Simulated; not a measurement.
# Pt4Na2, r2SCAN: a self-consistent calculation at fixed positions

Program: an electronic-structure code (development build), plane waves with its own PAW datasets. The cell is strained, with displaced atoms. It was generated, and needn't be a real material.

## Input

Lengths are in Å, energies in eV and positions fractional. Keys for the starting density, mixing and convergence are left out.

```yaml
crystal:
  lattice:
    - [-0.03815, 3.644729, 3.597399]
    - [3.607376, -0.06671, 3.625959]
    - [3.64366, 3.709573, -0.102994]
  atoms:
    - { symbol: Pt, position: [0.515387, 0.481367, 0.537199] }
    - { symbol: Pt, position: [0.019735, 0.504533, 0.484506] }
    - { symbol: Pt, position: [0.504924, 0.480014, 0.022892] }
    - { symbol: Pt, position: [0.502439, 0.005442, 0.494779] }
    - { symbol: Na, position: [0.124142, 0.117544, 0.143139] }
    - { symbol: Na, position: [0.858041, 0.897537, 0.868887] }
kpoints:
  mp_grid: { grid: [4, 4, 4], shift: [0.0, 0.5, 0.0] }
magnetization:
  spin_polarized: false
scf:
  occupations: { method: fermi_dirac, width: 0.0203 }
  lower_state_search: "off"
hamiltonian:
  pseudopotentials: { kind: paw }
  xc: r2scan
basis:
  ecutwfc: 500
```

## Result

- Free energy: -53126.3274 eV per cell, -8854.3879 eV per atom (its zero depends on the PAW datasets)
- Energy extrapolated to zero smearing: -53126.3246 eV per cell
- Valence electrons: 90
- k-points at the start of the run: 32
- Spin: not polarised

Electrons near each atom are the smooth valence density's integral over a sphere (radii in Å: Pt 1.40, Na 1.40). The spheres may overlap, only waves up to 11 Å⁻¹ are summed, and the values aren't ionic charges.

| Atom | Electrons |
|---|---|
| Pt 1 | 17.32 |
| Pt 2 | 17.30 |
| Pt 3 | 17.29 |
| Pt 4 | 17.28 |
| Na 5 | 8.46 |
| Na 6 | 8.46 |

Long-wave Fourier components of the smooth valence density, as its integral over the cell times exp(-iG·r), in electrons:

| h k l | d, Å | Re | Im |
|---|---|---|---|
| 0 0 1 | 4.319 | -17.7 | -0.95 |
| 0 1 0 | 4.261 | -15.9 | -4.00 |
| 1 0 0 | 4.220 | -17.5 | 0.84 |
| 1 1 1 | 4.160 | 16.7 | 1.55 |
| 1 0 1 | 3.709 | -2.34 | -1.39 |
| 1 1 0 | 3.661 | 0.74 | 4.03 |
| 0 1 1 | 3.644 | 0.13 | -0.38 |
| 0 1 -1 | 2.653 | 11.9 | 0.03 |
| 1 0 -1 | 2.609 | 12.5 | 2.99 |
| 1 -1 0 | 2.601 | 11.8 | -1.43 |
| 1 1 2 | 2.598 | -13.3 | -5.59 |
| 2 1 1 | 2.560 | -12.7 | -3.81 |
| 1 2 1 | 2.557 | -12.1 | -0.39 |
| 1 0 2 | 2.256 | -23.6 | 6.94 |

This state isn't known to be the ground state.
